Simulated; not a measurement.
# Cu2Si2Tb, PBE: a self-consistent calculation at fixed positions

Program: an electronic-structure code (development build), plane waves with its own PAW datasets. The cell is a known structure type with other elements put in, then strained and with its atoms displaced. It was generated, and needn't be a real material.

## Input

Lengths are in Å, energies in eV and positions fractional. Keys for the starting density, mixing and convergence are left out.

```yaml
crystal:
  lattice:
    - [-0.000207, 3.843248, -3.6e-05]
    - [3.843735, -0.000207, -0.000274]
    - [1.922113, 1.921567, -4.897441]
  atoms:
    - { symbol: Cu, position: [0.761274, 0.281654, 0.500075] }
    - { symbol: Cu, position: [0.235573, 0.748758, 0.506212] }
    - { symbol: Si, position: [0.380277, 0.379481, 0.265763] }
    - { symbol: Si, position: [0.65061, 0.6233, 0.734237] }
    - { symbol: Tb, position: [0.988223, 0.013222, 0.992805] }
kpoints:
  mp_grid: { grid: [5, 5, 4], shift: [0.0, 0.0, 0.0] }
magnetization:
  spin_polarized: false
scf:
  occupations: { method: fermi_dirac }
  lower_state_search: "off"
hamiltonian:
  pseudopotentials: { kind: paw }
  xc: pbe
basis:
  ecutwfc: 420
```

## Result

- Free energy: -24462.4336 eV per cell, -4892.4867 eV per atom (its zero depends on the PAW datasets)
- Energy extrapolated to zero smearing: -24462.0327 eV per cell
- Valence electrons: 65
- k-points at the start of the run: 51
- Spin: not polarised

Electrons near each atom are the smooth valence density's integral over a sphere (radii in Å: Cu 1.40, Si 1.40, Tb 1.40). The spheres may overlap, only waves up to 11 Å⁻¹ are summed, and the values aren't ionic charges.

| Atom | Electrons |
|---|---|
| Cu 1 | 19.34 |
| Cu 2 | 19.33 |
| Si 3 | 3.85 |
| Si 4 | 4.03 |
| Tb 5 | 17.03 |

Long-wave Fourier components of the smooth valence density, as its integral over the cell times exp(-iG·r), in electrons:

| h k l | d, Å | Re | Im |
|---|---|---|---|
| 0 0 1 | 4.897 | -19.1 | 1.38 |
| 0 1 1 | 3.578 | 13.7 | -0.79 |
| 0 1 0 | 3.578 | 7.48 | -0.77 |
| 1 0 1 | 3.578 | 8.88 | 1.83 |
| 1 0 0 | 3.578 | 13.5 | 1.24 |
| 1 -1 0 | 2.718 | -15.5 | -1.43 |
| 1 1 1 | 2.718 | -15.0 | 3.10 |
| 0 1 2 | 2.489 | 9.10 | 0.31 |
| 1 0 2 | 2.488 | 11.7 | 1.49 |
| 1 0 -1 | 2.488 | 8.11 | 0.11 |
| 0 1 -1 | 2.488 | 13.8 | -1.51 |
| 0 0 2 | 2.449 | 34.7 | -0.16 |
| 1 -1 -1 | 2.377 | 34.6 | 4.28 |
| 1 1 2 | 2.376 | 34.4 | -2.39 |

This state isn't known to be the ground state.
